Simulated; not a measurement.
# POAsH4, BLYP: a self-consistent calculation at fixed positions

Program: an electronic-structure code (development build), plane waves with its own PAW datasets. The system is an isolated atom, molecule or cluster in a periodic box.

## Input

Lengths are in Å, energies in eV and positions fractional. Keys for the starting density, mixing and convergence are left out.

```yaml
crystal:
  lattice:
    - [12.597436, 0.0, 0.0]
    - [0.0, 13.130357, 0.0]
    - [0.0, 0.0, 12.53802]
  atoms:
    - { symbol: P, position: [0.409151552, 0.462586632, 0.572400342] }
    - { symbol: O, position: [0.460030265, 0.503702067, 0.454134541] }
    - { symbol: As, position: [0.529277715, 0.621030362, 0.485315579] }
    - { symbol: H, position: [0.503581113, 0.436262287, 0.618134279] }
    - { symbol: H, position: [0.380064643, 0.364638986, 0.53504038] }
    - { symbol: H, position: [0.619935357, 0.573248525, 0.545560267] }
    - { symbol: H, position: [0.588147545, 0.635361014, 0.381865721] }
kpoints:
  mp_grid: { grid: [1, 1, 1], shift: [0.0, 0.0, 0.0] }
magnetization:
  spin_polarized: false
scf:
  occupations: { method: gaussian, width: 0.0974 }
  lower_state_search: "off"
hamiltonian:
  pseudopotentials: { kind: paw }
  xc: blyp
total_charge: 1
basis:
  ecutwfc: 420
```

## Result

- Free energy: -6251.2673 eV per cell, -893.0382 eV per atom (its zero depends on the PAW datasets)
- Energy extrapolated to zero smearing: -6251.2399 eV per cell
- Valence electrons: 29
- k-points at the start of the run: 1
- Spin: not polarised

Electrons near each atom are the smooth valence density's integral over a sphere (radii in Å: P 1.39, O 0.95, As 1.40, H 0.66). The spheres may overlap, only waves up to 11 Å⁻¹ are summed, and the values aren't ionic charges.

| Atom | Electrons |
|---|---|
| P 1 | 5.36 |
| O 2 | 5.70 |
| As 3 | 14.56 |
| H 4 | 0.78 |
| H 5 | 0.73 |
| H 6 | 0.70 |
| H 7 | 0.69 |

Long-wave Fourier components of the smooth valence density, as its integral over the cell times exp(-iG·r), in electrons:

| h k l | d, Å | Re | Im |
|---|---|---|---|
| 0 1 0 | 13.130 | -23.5 | 8.99 |
| 1 0 0 | 12.597 | -26.5 | -0.75 |
| 0 0 1 | 12.538 | -26.9 | -0.64 |
| 1 1 0 | 9.090 | 18.1 | -7.44 |
| 1 -1 0 | 9.090 | 24.6 | 10.1 |
| 0 1 1 | 9.068 | 23.7 | -8.44 |
| 0 1 -1 | 9.068 | 19.6 | -9.08 |
| 1 0 1 | 8.887 | 25.7 | 1.46 |
| 1 0 -1 | 8.887 | 23.6 | -0.40 |
| 1 1 1 | 7.359 | -19.4 | 6.89 |
| 1 1 -1 | 7.359 | -14.2 | 8.08 |
| 1 -1 1 | 7.359 | -21.8 | -10.2 |
| 1 -1 -1 | 7.359 | -23.8 | -8.97 |
| 0 2 0 | 6.565 | 10.7 | -11.9 |

This state isn't known to be the ground state.
